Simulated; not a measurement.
# CoBr2, a composed functional: a self-consistent calculation at fixed positions

Program: an electronic-structure code (development build), plane waves with its own PAW datasets. The cell is a known structure type with other elements put in, then strained and with its atoms displaced. It was generated, and needn't be a real material.

## Input

Lengths are in Å, energies in eV and positions fractional. Keys for the starting density, mixing and convergence are left out.

```yaml
crystal:
  lattice:
    - [1.833424, 3.093714, -0.021049]
    - [-1.808902, 3.079556, 0.003877]
    - [-1.85794, 1.005542, 5.935858]
  atoms:
    - { symbol: Co, position: [0.005263, 0.007597, 0.995664] }
    - { symbol: Br, position: [0.260172, 0.465329, 0.755171] }
    - { symbol: Br, position: [0.76735, 0.488685, 0.252634] }
kpoints:
  mp_grid: { grid: [6, 6, 3], shift: [0.0, 0.0, 0.0] }
magnetization:
  spin_polarized: false
scf:
  occupations: { method: tetrahedron }
  lower_state_search: "off"
hamiltonian:
  pseudopotentials: { kind: paw }
  xc: { exchange: r2scan, correlation: pbesol }
basis:
  ecutwfc: 500
```

## Result

- Free energy: -10734.7100 eV per cell, -3578.2367 eV per atom (its zero depends on the PAW datasets)
- Valence electrons: 31
- k-points at the start of the run: 56
- Spin: not polarised

Electrons near each atom are the smooth valence density's integral over a sphere (radii in Å: Co 1.39, Br 1.40). The spheres may overlap, only waves up to 11 Å⁻¹ are summed, and the values aren't ionic charges.

| Atom | Electrons |
|---|---|
| Co 1 | 16.30 |
| Br 2 | 6.17 |
| Br 3 | 6.14 |

Long-wave Fourier components of the smooth valence density, as the integral over the cell of the density times exp(-iG·r), in electrons:

| h k l | d, Å | Re | Im |
|---|---|---|---|
| 0 0 1 | 5.926 | 15.6 | 0.41 |
| 1 0 0 | 3.092 | 12.9 | -0.43 |
| 0 1 1 | 3.084 | 13.1 | -0.21 |
| 1 1 0 | 3.044 | 12.0 | -1.05 |
| 1 0 -1 | 2.981 | 6.87 | -0.41 |
| 0 0 2 | 2.963 | 6.92 | 0.96 |
| 0 1 0 | 2.941 | 7.00 | -1.40 |
| 1 1 1 | 2.911 | 6.98 | -0.85 |
| 0 1 2 | 2.568 | 15.5 | 0.45 |
| 1 0 1 | 2.551 | 15.4 | -0.49 |
| 1 1 -1 | 2.542 | 15.3 | -0.94 |
| 1 0 -2 | 2.374 | 10.8 | -0.95 |
| 0 1 -1 | 2.337 | 10.5 | -0.89 |
| 1 1 2 | 2.325 | 11.0 | -0.29 |

This state isn't known to be the ground state. Spin polarisation was switched off, and a magnetic state may lie much lower.
